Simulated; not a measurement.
# Sn2Cd2S8Li4, PBE: a self-consistent calculation at fixed positions

Program: an electronic-structure code (development build), plane waves with its own PAW datasets. The cell matches entry 4302974 of the Crystallography Open Database, at 1.000 times its volume per atom.

## Input

Lengths are in Å, energies in eV and positions fractional. Keys for the starting density, mixing and convergence are left out.

```yaml
crystal:
  lattice:
    - [7.955108, 0.0, 0.0]
    - [0.0, 6.968056, 0.0]
    - [0.0, 0.0, 6.48828]
  atoms:
    - { symbol: Sn, position: [0.5, 0.16993, 0.80797] }
    - { symbol: Sn, position: [0.0, 0.83007, 0.30797] }
    - { symbol: Cd, position: [0.5, 0.84284, 0.30459] }
    - { symbol: Cd, position: [0.0, 0.15716, 0.80459] }
    - { symbol: S, position: [0.5, 0.18476, 0.1754] }
    - { symbol: S, position: [0.0, 0.81524, 0.6754] }
    - { symbol: S, position: [0.5, 0.84406, 0.6973] }
    - { symbol: S, position: [0.0, 0.15594, 0.1973] }
    - { symbol: S, position: [0.25928, 0.3368, 0.6806] }
    - { symbol: S, position: [0.24072, 0.6632, 0.1806] }
    - { symbol: S, position: [0.74072, 0.3368, 0.6806] }
    - { symbol: S, position: [0.75928, 0.6632, 0.1806] }
    - { symbol: Li, position: [0.2453, 0.3324, 0.304] }
    - { symbol: Li, position: [0.2547, 0.6676, 0.804] }
    - { symbol: Li, position: [0.7547, 0.3324, 0.304] }
    - { symbol: Li, position: [0.7453, 0.6676, 0.804] }
kpoints:
  mp_grid: { grid: [3, 3, 3], shift: [0.0, 0.5, 0.0] }
magnetization:
  spin_polarized: false
scf:
  occupations: { method: fermi_dirac }
  lower_state_search: "off"
hamiltonian:
  pseudopotentials: { kind: paw }
  xc: pbe
basis:
  ecutwfc: 420
```

## Result

- Free energy: -36606.4437 eV per cell, -2287.9027 eV per atom (its zero depends on the PAW datasets)
- Energy extrapolated to zero smearing: -36606.4437 eV per cell
- Valence electrons: 128
- k-points at the start of the run: 8
- Spin: not polarised

Electrons near each atom are the smooth valence density's integral over a sphere (radii in Å: Sn 1.40, Cd 1.40, S 1.32, Li 1.40). The spheres may overlap, only waves up to 11 Å⁻¹ are summed, and the values aren't ionic charges.

| Atom | Electrons |
|---|---|
| Sn 1 | 12.42 |
| Sn 2 | 12.42 |
| Cd 3 | 18.75 |
| Cd 4 | 18.75 |
| S 5 | 5.40 |
| S 6 | 5.40 |
| S 7 | 5.40 |
| S 8 | 5.40 |
| S 9 | 5.39 |
| S 10 | 5.39 |
| S 11 | 5.39 |
| S 12 | 5.39 |
| Li 13 | 2.88 |
| Li 14 | 2.88 |
| Li 15 | 2.88 |
| Li 16 | 2.88 |

Long-wave Fourier components of the smooth valence density, as its integral over the cell times exp(-iG·r), in electrons:

| h k l | d, Å | Re | Im |
|---|---|---|---|
| 0 1 0 | 6.968 | 26.0 | 0.00 |
| 1 1 0 | 5.242 | 0.00 | -7.54 |
| 1 -1 0 | 5.242 | 0.00 | 7.54 |
| 1 0 1 | 5.028 | 2.78 | 9.68 |
| 1 0 -1 | 5.028 | 2.78 | -9.68 |
| 0 1 1 | 4.748 | 35.7 | -13.1 |
| 0 1 -1 | 4.748 | -35.7 | -13.1 |
| 1 1 1 | 4.077 | 2.21 | 6.61 |
| 1 1 -1 | 4.077 | 2.21 | -6.61 |
| 1 -1 1 | 4.077 | 2.21 | 6.61 |
| 1 -1 -1 | 4.077 | 2.21 | -6.61 |
| 2 0 0 | 3.978 | 42.1 | 0.00 |
| 0 2 0 | 3.484 | -38.6 | 0.00 |
| 2 1 0 | 3.454 | 41.8 | 0.00 |

This state isn't known to be the ground state.
